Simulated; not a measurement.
# K4ZnAs2, r2SCAN: a self-consistent calculation at fixed positions

Program: an electronic-structure code (development build), plane waves with its own PAW datasets. The cell is strained, with displaced atoms. It was generated, and needn't be a real material.

## Input

Lengths are in Å, energies in eV and positions fractional. Keys for the starting density, mixing and convergence are left out.

```yaml
crystal:
  lattice:
    - [5.731602, -0.025017, 0.023606]
    - [2.843734, 4.886118, -0.151828]
    - [2.895195, 1.326288, 8.819115]
  atoms:
    - { symbol: K, position: [0.795202, 0.80763, 0.629143] }
    - { symbol: K, position: [0.22606, 0.23041, 0.380711] }
    - { symbol: K, position: [0.620226, 0.58844, 0.153891] }
    - { symbol: K, position: [0.420618, 0.391587, 0.835752] }
    - { symbol: Zn, position: [0.017483, 0.990152, 0.992529] }
    - { symbol: As, position: [0.869118, 0.959794, 0.270546] }
    - { symbol: As, position: [0.1021, 0.076726, 0.729353] }
kpoints:
  mp_grid: { grid: [4, 4, 2], shift: [0.5, 0.0, 0.5] }
magnetization:
  spin_polarized: false
scf:
  occupations: { method: fermi_dirac }
  lower_state_search: "off"
hamiltonian:
  pseudopotentials: { kind: paw }
  xc: r2scan
basis:
  ecutwfc: 500
```

## Result

- Free energy: -19228.4410 eV per cell, -2746.9201 eV per atom (its zero depends on the PAW datasets)
- Energy extrapolated to zero smearing: -19228.4409 eV per cell
- Valence electrons: 78
- k-points at the start of the run: 16
- Spin: not polarised

Electrons near each atom are the smooth valence density's integral over a sphere (radii in Å: K 1.40, Zn 1.40, As 1.40). The spheres may overlap, only waves up to 11 Å⁻¹ are summed, and the values aren't ionic charges.

| Atom | Electrons |
|---|---|
| K 1 | 7.85 |
| K 2 | 7.86 |
| K 3 | 7.85 |
| K 4 | 7.84 |
| Zn 5 | 11.24 |
| As 6 | 14.01 |
| As 7 | 14.07 |

Long-wave Fourier components of the smooth valence density, as its integral over the cell times exp(-iG·r), in electrons:

| h k l | d, Å | Re | Im |
|---|---|---|---|
| 0 0 1 | 8.847 | 4.87 | 1.14 |
| 0 1 0 | 4.867 | 26.4 | -3.21 |
| 1 0 0 | 4.843 | 21.4 | 1.83 |
| 1 1 1 | 4.821 | 27.3 | -1.18 |
| 1 0 1 | 4.712 | 14.0 | 1.72 |
| 1 1 0 | 4.660 | 14.1 | 1.16 |
| 0 1 1 | 4.493 | 5.32 | 2.14 |
| 0 0 2 | 4.423 | -19.9 | 0.55 |
| 0 1 -1 | 4.068 | -6.96 | 0.51 |
| 1 1 2 | 3.906 | -13.3 | -0.50 |
| 1 0 -1 | 3.899 | -13.2 | -1.50 |
| 1 0 2 | 3.701 | 10.7 | -4.10 |
| 1 1 -1 | 3.660 | 10.1 | -3.19 |
| 0 1 2 | 3.483 | 7.75 | 3.16 |

This state isn't known to be the ground state.
